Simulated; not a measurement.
# Cs2NaVO6, LDA +U: a self-consistent calculation at fixed positions

Program: an electronic-structure code (development build), plane waves with its own PAW datasets. The cell is a slab in vacuum. It was generated, and needn't be a real material.

## Input

Lengths are in Å, energies in eV and positions fractional. Keys for the starting density, mixing and convergence are left out.

```yaml
crystal:
  lattice:
    - [6.390762, 0.0, 0.0]
    - [3.096639, -5.500675, 0.0]
    - [0.0, 0.0, 15.837333]
  atoms:
    - { symbol: Cs, position: [0.254953, 0.24258, 0.042059] }
    - { symbol: Cs, position: [0.532323, 0.558976, 0.199599] }
    - { symbol: Na, position: [0.173558, 0.251879, 0.293254] }
    - { symbol: V, position: [0.884799, 0.883388, 0.132348], spin: 2.0 }
    - { symbol: O, position: [0.002138, 0.551886, 0.195403] }
    - { symbol: O, position: [0.542372, 0.06007, 0.187133] }
    - { symbol: O, position: [0.713009, 0.184016, 0.055667] }
    - { symbol: O, position: [0.174545, 0.759547, 0.019274] }
    - { symbol: O, position: [0.68973, 0.72248, 0.054256] }
    - { symbol: O, position: [0.999136, 0.049726, 0.210071] }
kpoints:
  mp_grid: { grid: [3, 3, 1], shift: [0.0, 0.0, 0.0] }
magnetization:
  spin_polarized: true
scf:
  occupations: { method: fermi_dirac }
hamiltonian:
  pseudopotentials: { kind: paw }
  xc: lda
  hubbard:
    projectors: all-electron-ortho-atomic
    sites: [{ species: V, l: d, u: 6.53, j: 0.77 }]
basis:
  ecutwfc: 420
```

## Result

- Free energy: -18653.0497 eV per cell, -1865.3050 eV per atom (its zero depends on the PAW datasets)
- Energy extrapolated to zero smearing: -18652.9045 eV per cell
- Valence electrons: 76
- k-points at the start of the run: 5
- Spin: collinear
- Total spin moment of the cell: about -4.0 μB

Electrons near each atom are the smooth valence density's integral over a sphere (radii in Å: Cs 1.40, Na 1.40, V 1.40, O 0.95). The spheres may overlap, only waves up to 11 Å⁻¹ are summed, and the values aren't ionic charges. The spin moments are the program's own, from other spheres that don't overlap.

| Atom | Electrons | Spin moment, μB |
|---|---|---|
| Cs 1 | 6.68 | -0.04 |
| Cs 2 | 6.67 | -0.02 |
| Na 3 | 8.22 | 0.00 |
| V 4 | 12.05 | 1.32 |
| O 5 | 5.42 | -0.58 |
| O 6 | 5.37 | -0.74 |
| O 7 | 5.31 | -0.94 |
| O 8 | 5.21 | -1.18 |
| O 9 | 5.23 | -1.17 |
| O 10 | 5.42 | -0.57 |

Eigenvalues of the Hubbard occupation matrices (spin up; spin down):

- V 4 3d: 0.23 0.31 0.43 0.63 0.86; 0.06 0.08 0.09 0.18 0.23

Long-wave Fourier components of the smooth valence density, as its integral over the cell times exp(-iG·r), in electrons:

| h k l | d, Å | Re | Im |
|---|---|---|---|
| 0 0 1 | 15.837 | 40.4 | -49.9 |
| 0 0 2 | 7.919 | -7.15 | -35.3 |
| 1 0 0 | 5.569 | 10.6 | 2.38 |
| 0 1 0 | 5.501 | 9.32 | -0.58 |
| 1 1 0 | 5.483 | -6.30 | 9.97 |
| 0 0 3 | 5.279 | -6.62 | -3.82 |
| 1 0 1 | 5.254 | 5.39 | -2.03 |
| 1 0 -1 | 5.254 | 0.53 | 15.3 |
| 0 1 1 | 5.196 | 3.99 | 0.95 |
| 0 1 -1 | 5.196 | 9.76 | 12.9 |
| 1 1 1 | 5.181 | 5.97 | 16.9 |
| 1 1 -1 | 5.181 | -3.95 | 4.99 |
| 1 0 2 | 4.555 | 9.15 | -1.56 |
| 1 0 -2 | 4.555 | -19.2 | 5.30 |

This state isn't known to be the ground state.
